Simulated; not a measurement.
# Zn2Tb2, PBE: a self-consistent calculation at fixed positions

Program: an electronic-structure code (development build), plane waves with its own PAW datasets. The cell matches entry 1541249 of the Crystallography Open Database, at 0.991 times its volume per atom.

## Input

Lengths are in Å, energies in eV and positions fractional. Keys for the starting density, mixing and convergence are left out.

```yaml
crystal:
  lattice:
    - [3.55926374, 0.0, 3.55926374]
    - [0.0, 3.55926374, 0.0]
    - [3.55926374, 0.0, -3.55926374]
  atoms:
    - { symbol: Zn, position: [0.0, 0.5, 0.5] }
    - { symbol: Zn, position: [0.5, 0.5, 0.0] }
    - { symbol: Tb, position: [0.0, 0.0, 0.0], spin: 6.0 }
    - { symbol: Tb, position: [0.5, 0.0, 0.5], spin: 6.0 }
kpoints:
  mp_grid: { grid: [4, 5, 4], shift: [0.5, 0.0, 0.5] }
magnetization:
  spin_polarized: true
scf:
  occupations: { method: fermi_dirac }
hamiltonian:
  pseudopotentials: { kind: paw }
  xc: pbe
basis:
  ecutwfc: 420
```

## Result

- Free energy: -26526.9832 eV per cell, -6631.7458 eV per atom (its zero depends on the PAW datasets)
- Energy extrapolated to zero smearing: -26526.7619 eV per cell
- Valence electrons: 62
- k-points at the start of the run: 40 (the crystal's symmetry wasn't imposed)
- Spin: collinear
- Total spin moment of the cell: about 12.2 μB

Electrons near each atom are the smooth valence density's integral over a sphere (radii in Å: Zn 1.40, Tb 1.40). The spheres may overlap, only waves up to 11 Å⁻¹ are summed, and the values aren't ionic charges. The spin moments are the program's own, from other spheres that don't overlap.

| Atom | Electrons | Spin moment, μB |
|---|---|---|
| Zn 1 | 11.28 | 0.01 |
| Zn 2 | 11.28 | 0.01 |
| Tb 3 | 16.84 | 5.92 |
| Tb 4 | 16.84 | 5.92 |

Long-wave Fourier components of the smooth valence density, as its integral over the cell times exp(-iG·r), in electrons:

| h k l | d, Å | Re | Im |
|---|---|---|---|
| 1 0 1 | 3.559 | 7.47 | 0.00 |
| 0 1 0 | 3.559 | 7.47 | 0.00 |
| 1 0 -1 | 3.559 | 7.47 | 0.00 |
| 1 1 1 | 2.517 | 34.9 | 0.00 |
| 1 -1 1 | 2.517 | 34.9 | 0.00 |
| 2 0 0 | 2.517 | 34.9 | 0.00 |
| 0 0 2 | 2.517 | 34.9 | 0.00 |
| 1 1 -1 | 2.517 | 34.9 | 0.00 |
| 1 -1 -1 | 2.517 | 34.9 | 0.00 |
| 0 1 2 | 2.055 | 3.10 | 0.00 |
| 0 1 -2 | 2.055 | 3.10 | 0.00 |
| 2 1 0 | 2.055 | 3.10 | 0.00 |
| 2 -1 0 | 2.055 | 3.10 | 0.00 |
| 2 0 2 | 1.780 | 24.3 | 0.00 |

This state isn't known to be the ground state. An open f shell has many self-consistent states, and a run often ends in a higher one.
